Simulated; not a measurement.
# Cl6Bi2, PBE with spin-orbit coupling: a self-consistent calculation at fixed positions

Program: an electronic-structure code (development build), plane waves with its own PAW datasets. The cell is a known structure type with other elements put in, at an estimated volume. It was generated, and needn't be a real material.

## Input

Lengths are in Å, energies in eV and positions fractional. Keys for the starting density, mixing and convergence are left out.

```yaml
crystal:
  lattice:
    - [3.532332, 6.104711, 0.0]
    - [3.532332, -6.104711, 0.0]
    - [2.357204, 0.0, -6.244757]
  atoms:
    - { symbol: Cl, position: [0.224, 0.224, 0.798] }
    - { symbol: Cl, position: [0.776, 0.776, 0.202] }
    - { symbol: Cl, position: [0.962, 0.6, 0.736] }
    - { symbol: Cl, position: [0.4, 0.038, 0.264] }
    - { symbol: Cl, position: [0.038, 0.4, 0.264] }
    - { symbol: Cl, position: [0.6, 0.962, 0.736] }
    - { symbol: Bi, position: [0.175, 0.825, 0.0] }
    - { symbol: Bi, position: [0.825, 0.175, 0.0] }
kpoints:
  mp_grid: { grid: [3, 3, 3], shift: [0.0, 0.0, 0.5] }
magnetization:
  noncollinear: true
  spin_orbit: true
scf:
  occupations: { method: fermi_dirac }
hamiltonian:
  pseudopotentials: { kind: paw_fr }
  xc: pbe
basis:
  ecutwfc: 420
```

## Result

- Free energy: -31360.8570 eV per cell, -3920.1071 eV per atom (its zero depends on the PAW datasets)
- Energy extrapolated to zero smearing: -31360.8570 eV per cell
- Valence electrons: 72
- k-points at the start of the run: 10
- Spin: spinor wavefunctions, with every site's spin moment under 0.01 μB

Electrons near each atom are the smooth valence density's integral over a sphere (radii in Å: Cl 1.28, Bi 1.40). The spheres may overlap, only waves up to 11 Å⁻¹ are summed, and the values aren't ionic charges.

| Atom | Electrons |
|---|---|
| Cl 1 | 6.17 |
| Cl 2 | 6.17 |
| Cl 3 | 6.16 |
| Cl 4 | 6.16 |
| Cl 5 | 6.16 |
| Cl 6 | 6.16 |
| Bi 7 | 12.59 |
| Bi 8 | 12.59 |

Long-wave Fourier components of the smooth valence density, as the integral over the cell of the density times exp(-iG·r), in electrons:

| h k l | d, Å | Re | Im |
|---|---|---|---|
| 0 0 1 | 6.245 | 26.2 | 0.00 |
| 1 -1 0 | 6.105 | -17.8 | 0.00 |
| 0 1 0 | 5.812 | 14.7 | 0.00 |
| 1 0 0 | 5.812 | 14.7 | 0.00 |
| 0 1 1 | 5.121 | 12.0 | 0.00 |
| 1 0 1 | 5.121 | 12.0 | 0.00 |
| 1 -1 1 | 4.365 | -8.14 | 0.00 |
| 1 -1 -1 | 4.365 | -8.14 | 0.00 |
| 0 1 -1 | 3.718 | 7.87 | 0.00 |
| 1 0 -1 | 3.718 | 7.87 | 0.00 |
| 1 1 1 | 3.471 | 13.1 | 0.00 |
| 1 -2 0 | 3.466 | -19.3 | 0.00 |
| 2 -1 0 | 3.466 | -19.3 | 0.00 |
| 1 1 0 | 3.305 | -4.99 | 0.00 |

This state isn't known to be the ground state.
